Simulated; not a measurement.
# SrBi2SAu, PBE: a self-consistent calculation at fixed positions

Program: an electronic-structure code (development build), plane waves with its own PAW datasets. The cell is a crystal's, with a point defect. It was generated, and needn't be a real material.

## Input

Lengths are in Å, energies in eV and positions fractional. Keys for the starting density, mixing and convergence are left out.

```yaml
crystal:
  lattice:
    - [4.74882, -0.107201, -0.034646]
    - [-2.467249, 4.023433, -0.007889]
    - [-0.056828, -0.047751, 7.545802]
  atoms:
    - { symbol: Sr, position: [0.003855, 0.993921, 0.999301] }
    - { symbol: Bi, position: [0.328602, 0.660455, 0.620327] }
    - { symbol: Bi, position: [0.666129, 0.339466, 0.365933] }
    - { symbol: S, position: [0.34673, 0.666168, 0.254651] }
    - { symbol: Au, position: [0.66758, 0.332786, 0.749672] }
kpoints:
  mp_grid: { grid: [5, 5, 3], shift: [0.0, 0.0, 0.0] }
magnetization:
  spin_polarized: false
scf:
  occupations: { method: fermi_dirac }
  lower_state_search: "off"
hamiltonian:
  pseudopotentials: { kind: paw }
  xc: pbe
basis:
  ecutwfc: 420
```

## Result

- Free energy: -42390.2034 eV per cell, -8478.0407 eV per atom (its zero depends on the PAW datasets)
- Energy extrapolated to zero smearing: -42390.1539 eV per cell
- Valence electrons: 65
- k-points at the start of the run: 38
- Spin: not polarised

Electrons near each atom are the smooth valence density's integral over a sphere (radii in Å: Sr 1.40, Bi 1.40, S 1.32, Au 1.40). The spheres may overlap, only waves up to 11 Å⁻¹ are summed, and the values aren't ionic charges.

| Atom | Electrons |
|---|---|
| Sr 1 | 7.98 |
| Bi 2 | 12.86 |
| Bi 3 | 12.79 |
| S 4 | 5.30 |
| Au 5 | 17.92 |

Long-wave Fourier components of the smooth valence density, as its integral over the cell times exp(-iG·r), in electrons:

| h k l | d, Å | Re | Im |
|---|---|---|---|
| 0 0 1 | 7.545 | -10.2 | 11.6 |
| 1 -1 0 | 4.157 | -12.8 | -9.61 |
| 1 0 0 | 3.992 | -13.1 | 9.01 |
| 0 1 0 | 3.966 | -13.7 | -8.90 |
| 0 0 2 | 3.772 | -12.2 | 0.17 |
| 1 -1 -1 | 3.651 | 8.94 | 4.49 |
| 1 -1 1 | 3.631 | 14.8 | -6.18 |
| 1 0 -1 | 3.557 | 14.6 | 4.76 |
| 0 1 -1 | 3.530 | 8.99 | 4.25 |
| 1 0 1 | 3.500 | 8.80 | -3.60 |
| 0 1 1 | 3.492 | 15.5 | -4.94 |
| 1 -1 -2 | 2.803 | -1.74 | 7.99 |
| 1 -1 2 | 2.785 | 23.4 | 8.35 |
| 1 0 -2 | 2.769 | 23.4 | -8.54 |

This state isn't known to be the ground state.
